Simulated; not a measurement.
# H3Rh3As3, a composed functional: a self-consistent calculation at fixed positions

Program: an electronic-structure code (development build), plane waves with its own PAW datasets. The cell is a known structure type with other elements put in, at an estimated volume. It was generated, and needn't be a real material.

## Input

Lengths are in Å, energies in eV and positions fractional. Keys for the starting density, mixing and convergence are left out.

```yaml
crystal:
  lattice:
    - [6.11761677, 0.0, 0.0]
    - [-3.05880838, 5.29801503, 0.0]
    - [0.0, 0.0, 3.50521862]
  atoms:
    - { symbol: H, position: [0.58, 0.0, 0.5] }
    - { symbol: H, position: [0.42, 0.42, 0.5] }
    - { symbol: H, position: [0.0, 0.58, 0.5] }
    - { symbol: Rh, position: [0.255, 0.0, 0.0] }
    - { symbol: Rh, position: [0.745, 0.745, 0.0] }
    - { symbol: Rh, position: [0.0, 0.255, 0.0] }
    - { symbol: As, position: [0.0, 0.0, 0.5] }
    - { symbol: As, position: [0.3333, 0.6667, 0.0] }
    - { symbol: As, position: [0.6667, 0.3333, 0.0] }
kpoints:
  mp_grid: { grid: [4, 4, 5], shift: [0.0, 0.0, 0.0] }
magnetization:
  spin_polarized: false
scf:
  occupations: { method: fermi_dirac }
  lower_state_search: "off"
hamiltonian:
  pseudopotentials: { kind: paw }
  xc: { exchange: { rpbe: 0.22, b88: 0.78 }, correlation: pbe }
basis:
  ecutwfc: 420
```

## Result

- Free energy: -33892.9538 eV per cell, -3765.8838 eV per atom (its zero depends on the PAW datasets)
- Energy extrapolated to zero smearing: -33892.8482 eV per cell
- Valence electrons: 99
- k-points at the start of the run: 21
- Spin: not polarised

Electrons near each atom are the smooth valence density's integral over a sphere (radii in Å: H 0.66, Rh 1.40, As 1.40). The spheres may overlap, only waves up to 11 Å⁻¹ are summed, and the values aren't ionic charges.

| Atom | Electrons |
|---|---|
| H 1 | 0.49 |
| H 2 | 0.48 |
| H 3 | 0.49 |
| Rh 4 | 16.72 |
| Rh 5 | 16.72 |
| Rh 6 | 16.72 |
| As 7 | 14.96 |
| As 8 | 14.33 |
| As 9 | 14.33 |

Long-wave Fourier components of the smooth valence density, as its integral over the cell times exp(-iG·r), in electrons:

| h k l | d, Å | Re | Im |
|---|---|---|---|
| 0 1 0 | 5.298 | 12.9 | 0.00 |
| 1 0 0 | 5.298 | 12.9 | 0.00 |
| 1 -1 0 | 5.298 | 12.9 | 0.00 |
| 0 0 1 | 3.505 | 44.9 | 0.00 |
| 1 1 0 | 3.059 | 17.9 | -21.3 |
| 2 -1 0 | 3.059 | 17.9 | 21.3 |
| 1 -2 0 | 3.059 | 17.9 | -21.3 |
| 0 1 1 | 2.923 | -9.41 | 0.00 |
| 0 1 -1 | 2.923 | -9.41 | 0.00 |
| 1 0 1 | 2.923 | -9.41 | 0.00 |
| 1 0 -1 | 2.923 | -9.41 | 0.00 |
| 1 -1 1 | 2.923 | -9.42 | 0.00 |
| 1 -1 -1 | 2.923 | -9.42 | 0.00 |
| 0 2 0 | 2.649 | -8.32 | 0.00 |

This state isn't known to be the ground state.
